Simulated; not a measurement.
# RbF3Cr, PBE0: a self-consistent calculation at fixed positions

Program: an electronic-structure code (development build), plane waves with its own PAW datasets. The cell is a known structure type with other elements put in, at an estimated volume. It was generated, and needn't be a real material.

## Input

Lengths are in Å, energies in eV and positions fractional. Keys for the starting density, mixing and convergence are left out.

```yaml
crystal:
  lattice:
    - [4.220711, 0.0, 0.0]
    - [0.0, 4.220711, 0.0]
    - [0.0, 0.0, 4.220711]
  atoms:
    - { symbol: Rb, position: [0.0, 0.0, 0.0], spin: 0.0 }
    - { symbol: F, position: [0.5, 0.5, 0.0], spin: 0.0 }
    - { symbol: F, position: [0.0, 0.5, 0.5], spin: 0.0 }
    - { symbol: F, position: [0.5, 0.0, 0.5], spin: 0.0 }
    - { symbol: Cr, position: [0.5, 0.5, 0.5], spin: 3.0 }
kpoints:
  mp_grid: { grid: [4, 4, 4], shift: [0, 0, 0] }
magnetization:
  spin_polarized: true
scf:
  occupations: { method: fermi_dirac, width: 0.0432 }
hamiltonian:
  pseudopotentials: { kind: paw }
  xc: pbe0
basis:
  ecutwfc: 420
```

## Result

- Free energy: -9076.5722 eV per cell, -1815.3144 eV per atom (its zero depends on the PAW datasets)
- Energy extrapolated to zero smearing: -9076.5722 eV per cell
- Valence electrons: 44
- k-points at the start of the run: 10
- Spin: collinear
- Total spin moment of the cell: about 4.0 μB

Electrons near each atom are the smooth valence density's integral over a sphere (radii in Å: Rb 1.40, F 0.96, Cr 1.40). The spheres may overlap, only waves up to 11 Å⁻¹ are summed, and the values aren't ionic charges. The spin moments are the program's own, from other spheres that don't overlap.

| Atom | Electrons | Spin moment, μB |
|---|---|---|
| Rb 1 | 7.47 | 0.00 |
| F 2 | 6.75 | 0.01 |
| F 3 | 6.76 | 0.05 |
| F 4 | 6.76 | 0.05 |
| Cr 5 | 13.13 | 3.29 |

Long-wave Fourier components of the smooth valence density, as the integral over the cell of the density times exp(-iG·r), in electrons:

| h k l | d, Å | Re | Im |
|---|---|---|---|
| 0 0 1 | 4.221 | -11.6 | 0.00 |
| 0 1 0 | 4.221 | -11.4 | 0.00 |
| 1 0 0 | 4.221 | -11.4 | 0.00 |
| 0 1 1 | 2.985 | 7.97 | 0.00 |
| 0 1 -1 | 2.985 | 7.97 | 0.00 |
| 1 0 1 | 2.985 | 7.97 | 0.00 |
| 1 0 -1 | 2.985 | 7.97 | 0.00 |
| 1 1 0 | 2.985 | 7.87 | 0.00 |
| 1 -1 0 | 2.985 | 7.87 | 0.00 |
| 1 1 1 | 2.437 | 9.39 | 0.00 |
| 1 1 -1 | 2.437 | 9.39 | 0.00 |
| 1 -1 1 | 2.437 | 9.39 | 0.00 |
| 1 -1 -1 | 2.437 | 9.39 | 0.00 |
| 0 0 2 | 2.110 | 22.2 | 0.00 |

A later search on this cell and these settings reached a state 10 meV per atom lower, so the state above isn't the ground state. A hybrid can settle in a wrong state on a partly filled d or f shell, so these values are doubtful.
